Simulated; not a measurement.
# Cs3Se2O8H, r2SCAN: a self-consistent calculation at fixed positions

Program: an electronic-structure code (development build), plane waves with its own PAW datasets. The cell is strained, with displaced atoms. It was generated, and needn't be a real material.

## Input

Lengths are in Å, energies in eV and positions fractional. Keys for the starting density, mixing and convergence are left out.

```yaml
crystal:
  lattice:
    - [5.144796, 2.955144, 0.112496]
    - [5.31918, -3.25269, 0.00712]
    - [3.01393, -0.217041, -8.074797]
  atoms:
    - { symbol: Cs, position: [0.995333, 0.002666, 0.995505] }
    - { symbol: Cs, position: [0.204235, 0.199962, 0.397771] }
    - { symbol: Cs, position: [0.815306, 0.786418, 0.608066] }
    - { symbol: Se, position: [0.426031, 0.444475, 0.763625] }
    - { symbol: Se, position: [0.57345, 0.583583, 0.234468] }
    - { symbol: O, position: [0.704176, 0.275216, 0.306357] }
    - { symbol: O, position: [0.716695, 0.32305, 0.674195] }
    - { symbol: O, position: [0.282288, 0.728239, 0.678802] }
    - { symbol: O, position: [0.275161, 0.694349, 0.327155] }
    - { symbol: O, position: [0.396991, 0.364346, 0.989258] }
    - { symbol: O, position: [0.605397, 0.606725, 0.020481] }
    - { symbol: O, position: [0.294428, 0.277033, 0.741272] }
    - { symbol: O, position: [0.699879, 0.711831, 0.266777] }
    - { symbol: H, position: [0.472083, 0.507874, 0.005238] }
kpoints:
  mp_grid: { grid: [4, 4, 3], shift: [0.0, 0.5, 0.5] }
magnetization:
  spin_polarized: false
scf:
  occupations: { method: fermi_dirac }
  lower_state_search: "off"
hamiltonian:
  pseudopotentials: { kind: paw }
  xc: r2scan
basis:
  ecutwfc: 500
```

## Result

- Free energy: -32575.0899 eV per cell, -2326.7921 eV per atom (its zero depends on the PAW datasets)
- Energy extrapolated to zero smearing: -32575.0899 eV per cell
- Valence electrons: 108
- k-points at the start of the run: 24
- Spin: not polarised

Electrons near each atom are the smooth valence density's integral over a sphere (radii in Å: Cs 1.40, Se 1.40, O 0.95, H 0.66). The spheres may overlap, only waves up to 11 Å⁻¹ are summed, and the values aren't ionic charges.

| Atom | Electrons |
|---|---|
| Cs 1 | 6.70 |
| Cs 2 | 6.70 |
| Cs 3 | 6.71 |
| Se 4 | 18.29 |
| Se 5 | 18.90 |
| O 6 | 5.78 |
| O 7 | 5.86 |
| O 8 | 5.89 |
| O 9 | 5.82 |
| O 10 | 5.70 |
| O 11 | 5.76 |
| O 12 | 5.79 |
| O 13 | 6.14 |
| H 14 | 0.77 |

Long-wave Fourier components of the smooth valence density, as its integral over the cell times exp(-iG·r), in electrons:

| h k l | d, Å | Re | Im |
|---|---|---|---|
| 0 0 1 | 8.105 | -0.11 | -0.13 |
| 0 1 0 | 5.345 | -32.0 | 1.55 |
| 1 0 0 | 5.149 | -31.3 | -0.41 |
| 1 1 1 | 5.024 | -19.2 | 1.27 |
| 0 1 1 | 4.974 | 10.2 | -2.12 |
| 1 1 0 | 4.919 | 27.1 | -1.38 |
| 1 0 1 | 4.671 | 9.87 | 2.03 |
| 0 1 -1 | 4.081 | -19.2 | -0.65 |
| 1 0 -1 | 4.080 | -22.7 | -0.46 |
| 0 0 2 | 4.053 | -29.7 | -0.82 |
| 1 1 2 | 3.825 | -15.7 | 0.81 |
| 1 1 -1 | 3.689 | 29.4 | -0.73 |
| 0 1 2 | 3.621 | 31.7 | -0.54 |
| 1 0 2 | 3.443 | 31.3 | -0.33 |

This state isn't known to be the ground state.
